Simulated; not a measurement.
# Cd2Te2Pt2Sn2Hf2, a composed functional: a self-consistent calculation at fixed positions

Program: an electronic-structure code (development build), plane waves with its own PAW datasets. The cell is a stack of two films. It was generated, and needn't be a real material.

## Input

Lengths are in Å, energies in eV and positions fractional. Keys for the starting density, mixing and convergence are left out.

```yaml
crystal:
  lattice:
    - [4.709205, -0.059348, 0.069096]
    - [2.303206, 3.940353, 0.034828]
    - [0.235603, 0.001103, 15.68103]
  atoms:
    - { symbol: Cd, position: [0.992583, 0.651428, 0.109247] }
    - { symbol: Cd, position: [0.278567, 0.018954, 0.343742] }
    - { symbol: Te, position: [0.246034, 0.986863, 0.163221] }
    - { symbol: Te, position: [0.554169, 0.293508, 0.367727] }
    - { symbol: Pt, position: [0.271989, 0.534958, 0.687876] }
    - { symbol: Pt, position: [0.608226, 0.884777, 0.940398] }
    - { symbol: Sn, position: [0.643693, 0.804038, 0.586727] }
    - { symbol: Sn, position: [0.978629, 0.175028, 0.813639] }
    - { symbol: Hf, position: [0.001421, 0.159896, 0.621368] }
    - { symbol: Hf, position: [0.412872, 0.489345, 0.853789] }
kpoints:
  mp_grid: { grid: [5, 5, 2], shift: [0.0, 0.5, 0.0] }
magnetization:
  spin_polarized: false
scf:
  occupations: { method: cold, width: 0.195 }
  lower_state_search: "off"
hamiltonian:
  pseudopotentials: { kind: paw }
  xc: { exchange: pbe, correlation: pbe }
basis:
  ecutwfc: 420
```

## Result

- Free energy: -99002.6795 eV per cell, -9900.2679 eV per atom (its zero depends on the PAW datasets)
- Energy extrapolated to zero smearing: -99002.6792 eV per cell
- Valence electrons: 188
- k-points at the start of the run: 26
- Spin: not polarised

Electrons near each atom are the smooth valence density's integral over a sphere (radii in Å: Cd 1.40, Te 1.40, Pt 1.40, Sn 1.40, Hf 1.40). The spheres may overlap, only waves up to 11 Å⁻¹ are summed, and the values aren't ionic charges.

| Atom | Electrons |
|---|---|
| Cd 1 | 18.74 |
| Cd 2 | 19.01 |
| Te 3 | 14.19 |
| Te 4 | 14.36 |
| Pt 5 | 16.96 |
| Pt 6 | 16.78 |
| Sn 7 | 12.47 |
| Sn 8 | 12.53 |
| Hf 9 | 24.05 |
| Hf 10 | 24.12 |

Long-wave Fourier components of the smooth valence density, as its integral over the cell times exp(-iG·r), in electrons:

| h k l | d, Å | Re | Im |
|---|---|---|---|
| 0 0 1 | 15.676 | 2.24 | 26.7 |
| 0 0 2 | 7.838 | -19.4 | -2.79 |
| 0 0 3 | 5.225 | 10.7 | 12.8 |
| 1 0 0 | 4.095 | -3.57 | -29.0 |
| 1 1 0 | 4.004 | 8.33 | -9.71 |
| 1 0 1 | 3.986 | -10.7 | 1.91 |
| 0 1 0 | 3.969 | 10.3 | -5.38 |
| 1 0 -1 | 3.937 | 3.39 | 0.22 |
| 0 0 4 | 3.919 | -85.3 | -13.2 |
| 1 1 1 | 3.903 | -17.1 | 43.0 |
| 1 1 -1 | 3.856 | -3.36 | -5.01 |
| 0 1 1 | 3.848 | -4.96 | 0.28 |
| 0 1 -1 | 3.847 | -23.4 | 50.8 |
| 1 0 2 | 3.668 | -3.33 | -26.3 |

This state isn't known to be the ground state.
